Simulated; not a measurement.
# MnNbF6, a composed functional: a self-consistent calculation at fixed positions

Program: an electronic-structure code (development build), plane waves with its own PAW datasets. The cell matches entry 1507759 of the Crystallography Open Database, at 0.990 times its volume per atom.

## Input

Lengths are in Å, energies in eV and positions fractional. Keys for the starting density, mixing and convergence are left out.

```yaml
crystal:
  lattice:
    - [2.6834124, 1.54927326, 4.78347038]
    - [-2.6834124, 1.54927326, 4.78347038]
    - [0.0, -3.09853655, 4.78347038]
  atoms:
    - { symbol: Mn, position: [0.5, 0.5, 0.5] }
    - { symbol: Nb, position: [0.0, 0.0, 0.0] }
    - { symbol: F, position: [0.3427, 0.1392, 0.7608] }
    - { symbol: F, position: [0.7608, 0.3427, 0.1392] }
    - { symbol: F, position: [0.1392, 0.7608, 0.3427] }
    - { symbol: F, position: [0.6573, 0.8608, 0.2392] }
    - { symbol: F, position: [0.2392, 0.6573, 0.8608] }
    - { symbol: F, position: [0.8608, 0.2392, 0.6573] }
kpoints:
  mp_grid: { grid: [2, 2, 2], shift: [0, 0, 0] }
magnetization:
  spin_polarized: false
scf:
  occupations: { method: fermi_dirac }
hamiltonian:
  pseudopotentials: { kind: paw }
  xc: { preset: r2scan0, exx: 0.301 }
basis:
  ecutwfc: 500
```

## Result

The hybrid ran on the mesh above. Its free energy and density were then corrected to a 4×4×4 mesh, by adding the change that an r2SCAN run showed between the two meshes.

- Free energy: -13322.9758 eV per cell, -1665.3720 eV per atom (its zero depends on the PAW datasets)
- Valence electrons: 70
- k-points at the start of the run: 4
- Spin: not polarised

Electrons near each atom are the smooth valence density's integral over a sphere (radii in Å: Mn 1.40, Nb 1.40, F 0.96). The spheres may overlap, only waves up to 11 Å⁻¹ are summed, and the values aren't ionic charges.

| Atom | Electrons |
|---|---|
| Mn 1 | 14.37 |
| Nb 2 | 11.65 |
| F 3 | 6.78 |
| F 4 | 6.78 |
| F 5 | 6.78 |
| F 6 | 6.78 |
| F 7 | 6.78 |
| F 8 | 6.78 |

Long-wave Fourier components of the smooth valence density, as the integral over the cell of the density times exp(-iG·r), in electrons:

| h k l | d, Å | Re | Im |
|---|---|---|---|
| 1 1 1 | 4.784 | -1.71 | 0.00 |
| 0 0 1 | 4.422 | -1.55 | 0.00 |
| 0 1 0 | 4.422 | -1.55 | 0.00 |
| 1 0 0 | 4.422 | -1.55 | 0.00 |
| 0 1 1 | 3.901 | 27.3 | 0.00 |
| 1 0 1 | 3.901 | 27.3 | 0.00 |
| 1 1 0 | 3.901 | 27.3 | 0.00 |
| 1 1 2 | 2.840 | 9.83 | 0.00 |
| 1 2 1 | 2.840 | 9.83 | 0.00 |
| 2 1 1 | 2.840 | 9.83 | 0.00 |
| 0 1 -1 | 2.683 | 2.11 | 0.00 |
| 1 0 -1 | 2.683 | 2.11 | 0.00 |
| 1 -1 0 | 2.683 | 2.11 | 0.00 |
| 1 2 2 | 2.442 | -5.08 | 0.00 |

This state isn't known to be the ground state. Spin polarisation was switched off, and a magnetic state may lie much lower.
